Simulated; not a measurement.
# O4Cs4Cu4, r2SCAN: a self-consistent calculation at fixed positions

Program: an electronic-structure code (development build), plane waves with its own PAW datasets. The cell is strained, with displaced atoms. It was generated, and needn't be a real material.

## Input

Lengths are in Å, energies in eV and positions fractional. Keys for the starting density, mixing and convergence are left out.

```yaml
crystal:
  lattice:
    - [-10.189867, 0.124229, 0.054192]
    - [-0.031427, -0.058, 6.064001]
    - [-0.078231, 5.039054, 2.98167]
  atoms:
    - { symbol: O, position: [0.368749, 0.097081, 0.761841] }
    - { symbol: O, position: [0.870919, 0.184049, 0.668574] }
    - { symbol: O, position: [0.140093, 0.88622, 0.287744] }
    - { symbol: O, position: [0.634855, 0.902029, 0.255403] }
    - { symbol: Cs, position: [0.385904, 0.668867, 0.621713] }
    - { symbol: Cs, position: [0.878462, 0.716382, 0.667736] }
    - { symbol: Cs, position: [0.118703, 0.302953, 0.359602] }
    - { symbol: Cs, position: [0.618609, 0.322746, 0.348823] }
    - { symbol: Cu, position: [0.993332, 0.97698, 0.008527] }
    - { symbol: Cu, position: [0.488001, 0.01354, 0.972119] }
    - { symbol: Cu, position: [0.24019, 0.997272, 0.011105] }
    - { symbol: Cu, position: [0.75807, 0.033167, 0.992465] }
kpoints:
  mp_grid: { grid: [2, 4, 4], shift: [0.5, 0.0, 0.5] }
magnetization:
  spin_polarized: false
scf:
  occupations: { method: fermi_dirac }
  lower_state_search: "off"
hamiltonian:
  pseudopotentials: { kind: paw }
  xc: r2scan
basis:
  ecutwfc: 500
```

## Result

- Free energy: -51543.2949 eV per cell, -4295.2746 eV per atom (its zero depends on the PAW datasets)
- Energy extrapolated to zero smearing: -51543.2947 eV per cell
- Valence electrons: 136
- k-points at the start of the run: 16
- Spin: not polarised

Electrons near each atom are the smooth valence density's integral over a sphere (radii in Å: O 0.95, Cs 1.40, Cu 1.40). The spheres may overlap, only waves up to 11 Å⁻¹ are summed, and the values aren't ionic charges.

| Atom | Electrons |
|---|---|
| O 1 | 5.81 |
| O 2 | 5.55 |
| O 3 | 5.67 |
| O 4 | 5.61 |
| Cs 5 | 6.70 |
| Cs 6 | 6.69 |
| Cs 7 | 6.70 |
| Cs 8 | 6.70 |
| Cu 9 | 18.40 |
| Cu 10 | 19.37 |
| Cu 11 | 19.59 |
| Cu 12 | 18.95 |

Long-wave Fourier components of the smooth valence density, as the integral over the cell of the density times exp(-iG·r), in electrons:

| h k l | d, Å | Re | Im |
|---|---|---|---|
| 1 0 0 | 10.187 | 1.81 | -0.48 |
| 0 1 0 | 5.248 | 75.3 | -3.66 |
| 0 1 1 | 5.158 | 69.2 | -0.78 |
| 2 0 0 | 5.094 | -0.53 | 3.72 |
| 0 0 1 | 5.066 | 49.7 | 0.93 |
| 1 -1 0 | 4.672 | -2.97 | -4.51 |
| 1 1 0 | 4.659 | 6.13 | 0.69 |
| 1 1 1 | 4.643 | -0.19 | -1.08 |
| 1 0 1 | 4.582 | -1.69 | -4.26 |
| 1 -1 -1 | 4.562 | -1.00 | -3.38 |
| 1 0 -1 | 4.492 | 1.86 | 2.23 |
| 2 1 1 | 3.664 | -4.40 | 11.4 |
| 2 -1 0 | 3.661 | -0.81 | -1.52 |
| 2 1 0 | 3.649 | -3.37 | 5.34 |

This state isn't known to be the ground state.
